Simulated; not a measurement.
# Y2Au2Ge2, r2SCAN: a self-consistent calculation at fixed positions

Program: an electronic-structure code (development build), plane waves with its own PAW datasets. The cell is a known structure type with other elements put in, at an estimated volume. It was generated, and needn't be a real material.

## Input

Lengths are in Å, energies in eV and positions fractional. Keys for the starting density, mixing and convergence are left out.

```yaml
crystal:
  lattice:
    - [4.292352, 0.0, 0.0]
    - [-2.146176, 3.71729, 0.0]
    - [0.0, 0.0, 7.850232]
  atoms:
    - { symbol: "Y", position: [0.0, 0.0, 0.0096] }
    - { symbol: "Y", position: [0.0, 0.0, 0.5096] }
    - { symbol: Au, position: [0.3333, 0.6667, 0.25] }
    - { symbol: Au, position: [0.6666, 0.3333, 0.75] }
    - { symbol: Ge, position: [0.3333, 0.6667, 0.7773] }
    - { symbol: Ge, position: [0.6666, 0.3333, 0.2773] }
kpoints:
  mp_grid: { grid: [5, 5, 3], shift: [0.0, 0.0, 0.5] }
magnetization:
  spin_polarized: false
scf:
  occupations: { method: fermi_dirac, width: 0.0596 }
  lower_state_search: "off"
hamiltonian:
  pseudopotentials: { kind: paw }
  xc: r2scan
basis:
  ecutwfc: 500
```

## Result

- Free energy: -42657.6648 eV per cell, -7109.6108 eV per atom (its zero depends on the PAW datasets)
- Energy extrapolated to zero smearing: -42657.6511 eV per cell
- Valence electrons: 88
- k-points at the start of the run: 24
- Spin: not polarised

Electrons near each atom are the smooth valence density's integral over a sphere (radii in Å: Y 1.40, Au 1.40, Ge 1.40). The spheres may overlap, only waves up to 11 Å⁻¹ are summed, and the values aren't ionic charges.

| Atom | Electrons |
|---|---|
| Y 1 | 8.78 |
| Y 2 | 8.78 |
| Au 3 | 18.16 |
| Au 4 | 18.16 |
| Ge 5 | 13.28 |
| Ge 6 | 13.28 |

Long-wave Fourier components of the smooth valence density, as its integral over the cell times exp(-iG·r), in electrons:

| h k l | d, Å | Re | Im |
|---|---|---|---|
| 0 0 2 | 3.925 | -35.8 | 5.84 |
| 0 1 0 | 3.717 | -11.7 | 0.00 |
| 1 0 0 | 3.717 | -11.8 | -0.01 |
| 1 -1 0 | 3.717 | -11.8 | -0.01 |
| 0 1 1 | 3.360 | 4.61 | 3.11 |
| 0 1 -1 | 3.360 | -4.61 | 3.11 |
| 1 0 1 | 3.360 | -4.61 | -3.11 |
| 1 0 -1 | 3.360 | 4.61 | -3.11 |
| 1 -1 1 | 3.360 | 4.61 | 3.11 |
| 1 -1 -1 | 3.360 | -4.61 | 3.11 |
| 0 1 2 | 2.699 | 28.1 | -4.18 |
| 0 1 -2 | 2.699 | 28.1 | 4.18 |
| 1 0 2 | 2.699 | 28.1 | -4.17 |
| 1 0 -2 | 2.699 | 28.1 | 4.18 |

This state isn't known to be the ground state.
